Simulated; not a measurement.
# Li4Cl4, r2SCAN: a self-consistent calculation at fixed positions

Program: an electronic-structure code (development build), plane waves with its own PAW datasets. The cell is a crystal's, with a point defect. It was generated, and needn't be a real material.

## Input

Lengths are in Å, energies in eV and positions fractional. Keys for the starting density, mixing and convergence are left out.

```yaml
crystal:
  lattice:
    - [3.728571, 0.00989, 0.073825]
    - [0.016958, 6.333788, -0.086191]
    - [0.068423, -0.084748, 5.947683]
  atoms:
    - { symbol: Li, position: [0.177063, 0.492007, 0.441241] }
    - { symbol: Cl, position: [0.607882, 0.040223, 0.434159] }
    - { symbol: Li, position: [0.211634, 0.466344, 0.99306] }
    - { symbol: Li, position: [0.621842, 0.009065, 0.029042] }
    - { symbol: Cl, position: [0.092611, 0.164228, 0.685883] }
    - { symbol: Cl, position: [0.68836, 0.635835, 0.668718] }
    - { symbol: Cl, position: [0.222302, 0.880067, 0.231958] }
    - { symbol: Li, position: [0.603964, 0.290647, 0.263165] }
kpoints:
  mp_grid: { grid: [5, 3, 3], shift: [0.5, 0.0, 0.0] }
magnetization:
  spin_polarized: false
scf:
  occupations: { method: fermi_dirac }
  lower_state_search: "off"
hamiltonian:
  pseudopotentials: { kind: paw }
  xc: r2scan
total_charge: 1
basis:
  ecutwfc: 500
```

## Result

- Free energy: -5162.7784 eV per cell, -645.3473 eV per atom (its zero depends on the PAW datasets)
- Energy extrapolated to zero smearing: -5162.7342 eV per cell
- Valence electrons: 39
- k-points at the start of the run: 23
- Spin: not polarised

Electrons near each atom are the smooth valence density's integral over a sphere (radii in Å: Li 1.40, Cl 1.28). The spheres may overlap, only waves up to 11 Å⁻¹ are summed, and the values aren't ionic charges.

| Atom | Electrons |
|---|---|
| Li 1 | 2.63 |
| Cl 2 | 6.34 |
| Li 3 | 2.36 |
| Li 4 | 2.90 |
| Cl 5 | 6.16 |
| Cl 6 | 6.17 |
| Cl 7 | 6.28 |
| Li 8 | 3.24 |

Long-wave Fourier components of the smooth valence density, as its integral over the cell times exp(-iG·r), in electrons:

| h k l | d, Å | Re | Im |
|---|---|---|---|
| 0 1 0 | 6.332 | 6.18 | -1.10 |
| 0 0 1 | 5.943 | -7.64 | -0.96 |
| 0 1 -1 | 4.395 | -2.63 | 6.56 |
| 0 1 1 | 4.274 | 0.27 | -4.33 |
| 1 0 0 | 3.727 | -2.31 | -0.96 |
| 1 1 0 | 3.220 | -2.61 | -0.75 |
| 1 -1 0 | 3.204 | -1.41 | 1.88 |
| 1 0 1 | 3.203 | -2.31 | 1.11 |
| 0 2 0 | 3.166 | 4.86 | -3.58 |
| 1 0 -1 | 3.114 | 3.49 | -6.14 |
| 0 0 2 | 2.972 | -2.37 | -2.70 |
| 1 -1 1 | 2.870 | -4.23 | 9.65 |
| 1 1 1 | 2.847 | 8.11 | -2.80 |
| 0 2 -1 | 2.827 | -8.30 | 7.17 |

This state isn't known to be the ground state.
